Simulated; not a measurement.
# HoNiSb, PBE +U: a self-consistent calculation at fixed positions

Program: an electronic-structure code (development build), plane waves with its own PAW datasets. The cell matches entry 1538984 of the Crystallography Open Database, at 0.974 times its volume per atom.

## Input

Lengths are in Å, energies in eV and positions fractional. Keys for the starting density, mixing and convergence are left out.

```yaml
crystal:
  lattice:
    - [0.0, 3.10359345, 3.10359345]
    - [3.10359345, 0.0, 3.10359345]
    - [3.10359345, 3.10359345, 0.0]
  atoms:
    - { symbol: Ho, position: [0.5, 0.5, 0.5] }
    - { symbol: Ni, position: [0.25, 0.25, 0.25] }
    - { symbol: Sb, position: [0.0, 0.0, 0.0] }
kpoints:
  mp_grid: { grid: [5, 5, 5], shift: [0.0, 0.0, 0.0] }
magnetization:
  spin_polarized: true
scf:
  occupations: { method: gaussian, width: 0.02 }
hamiltonian:
  pseudopotentials: { kind: paw }
  xc: pbe
  hubbard:
    projectors: all-electron-ortho-atomic
    sites:
      - { species: Ho, l: f, u_eff: 3.89 }
      - { species: Ni, l: d, u_eff: 6.53 }
basis:
  ecutwfc: 420
```

## Result

- Free energy: -23642.6301 eV per cell, -7880.8767 eV per atom (its zero depends on the PAW datasets)
- Energy extrapolated to zero smearing: -23642.6300 eV per cell
- Valence electrons: 54
- k-points at the start of the run: 63 (the crystal's symmetry wasn't imposed)
- Spin: collinear
- Total spin moment of the cell: about 4.0 μB

Electrons near each atom are the smooth valence density's integral over a sphere (radii in Å: Ho 1.40, Ni 1.38, Sb 1.40). The spheres may overlap, only waves up to 11 Å⁻¹ are summed, and the values aren't ionic charges. The spin moments are the program's own, from other spheres that don't overlap.

| Atom | Electrons | Spin moment, μB |
|---|---|---|
| Ho 1 | 18.90 | 3.99 |
| Ni 2 | 18.03 | 0.00 |
| Sb 3 | 13.29 | -0.01 |

Long-wave Fourier components of the smooth valence density, as its integral over the cell times exp(-iG·r), in electrons:

| h k l | d, Å | Re | Im |
|---|---|---|---|
| 0 0 1 | 3.584 | -4.80 | -14.9 |
| 0 1 0 | 3.584 | -4.80 | -14.9 |
| 1 0 0 | 3.584 | -4.80 | -14.9 |
| 1 1 1 | 3.584 | -4.80 | 14.9 |
| 0 1 1 | 3.104 | 8.87 | 0.00 |
| 1 0 1 | 3.104 | 8.87 | 0.00 |
| 1 1 0 | 3.104 | 8.87 | 0.00 |
| 0 1 -1 | 2.195 | 28.1 | 0.00 |
| 1 0 -1 | 2.195 | 28.1 | 0.00 |
| 1 1 2 | 2.195 | 28.1 | 0.00 |
| 1 2 1 | 2.195 | 28.1 | 0.00 |
| 1 -1 0 | 2.195 | 28.1 | 0.00 |
| 2 1 1 | 2.195 | 28.1 | 0.00 |
| 0 1 2 | 1.871 | -3.14 | 9.90 |

This state isn't known to be the ground state. An open f shell has many self-consistent states, and a run often ends in a higher one.
